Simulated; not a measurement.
# Ga2S2Zr2, a composed functional: a self-consistent calculation at fixed positions

Program: an electronic-structure code (development build), plane waves with its own PAW datasets. The cell is a known structure type with other elements put in, at an estimated volume. It was generated, and needn't be a real material.

## Input

Lengths are in Å, energies in eV and positions fractional. Keys for the starting density, mixing and convergence are left out.

```yaml
crystal:
  lattice:
    - [3.547469, 0.0, 0.0]
    - [0.0, 3.547469, 0.0]
    - [0.0, 0.0, 8.183456]
  atoms:
    - { symbol: Ga, position: [0.0, 0.0, 0.0] }
    - { symbol: Ga, position: [0.5, 0.5, 0.0] }
    - { symbol: S, position: [0.5, 0.0, 0.6219] }
    - { symbol: S, position: [0.0, 0.5, 0.3781] }
    - { symbol: Zr, position: [0.5, 0.0, 0.2574] }
    - { symbol: Zr, position: [0.0, 0.5, 0.7426] }
kpoints:
  mp_grid: { grid: [5, 5, 3], shift: [0.0, 0.0, 0.5] }
magnetization:
  spin_polarized: false
scf:
  occupations: { method: fermi_dirac, width: 0.1086 }
  lower_state_search: "off"
hamiltonian:
  pseudopotentials: { kind: paw }
  xc:
    exchange: { pbe: { weight: 1.0, kappa: 1.169, mu: 0.2084 } }
    correlation: lyp
basis:
  ecutwfc: 420
```

## Result

- Free energy: -17731.5131 eV per cell, -2955.2522 eV per atom (its zero depends on the PAW datasets)
- Energy extrapolated to zero smearing: -17731.4539 eV per cell
- Valence electrons: 62
- k-points at the start of the run: 12
- Spin: not polarised

Electrons near each atom are the smooth valence density's integral over a sphere (radii in Å: Ga 1.40, S 1.32, Zr 1.40). The spheres may overlap, only waves up to 11 Å⁻¹ are summed, and the values aren't ionic charges.

| Atom | Electrons |
|---|---|
| Ga 1 | 12.54 |
| Ga 2 | 12.54 |
| S 3 | 5.45 |
| S 4 | 5.45 |
| Zr 5 | 10.06 |
| Zr 6 | 10.06 |

Long-wave Fourier components of the smooth valence density, as its integral over the cell times exp(-iG·r), in electrons:

| h k l | d, Å | Re | Im |
|---|---|---|---|
| 0 0 1 | 8.184 | 15.8 | 0.00 |
| 0 0 2 | 4.092 | 5.53 | 0.00 |
| 0 1 1 | 3.255 | 0.00 | -8.71 |
| 0 1 -1 | 3.255 | 0.00 | 8.71 |
| 1 0 1 | 3.255 | 0.00 | 8.71 |
| 1 0 -1 | 3.255 | 0.00 | -8.71 |
| 0 0 3 | 2.728 | 21.4 | 0.00 |
| 0 1 2 | 2.680 | 0.00 | -3.42 |
| 0 1 -2 | 2.680 | 0.00 | 3.42 |
| 1 0 2 | 2.680 | 0.00 | 3.42 |
| 1 0 -2 | 2.680 | 0.00 | -3.42 |
| 1 1 0 | 2.508 | 3.42 | 0.00 |
| 1 -1 0 | 2.508 | 3.42 | 0.00 |
| 1 1 1 | 2.398 | 18.6 | 0.00 |

This state isn't known to be the ground state.
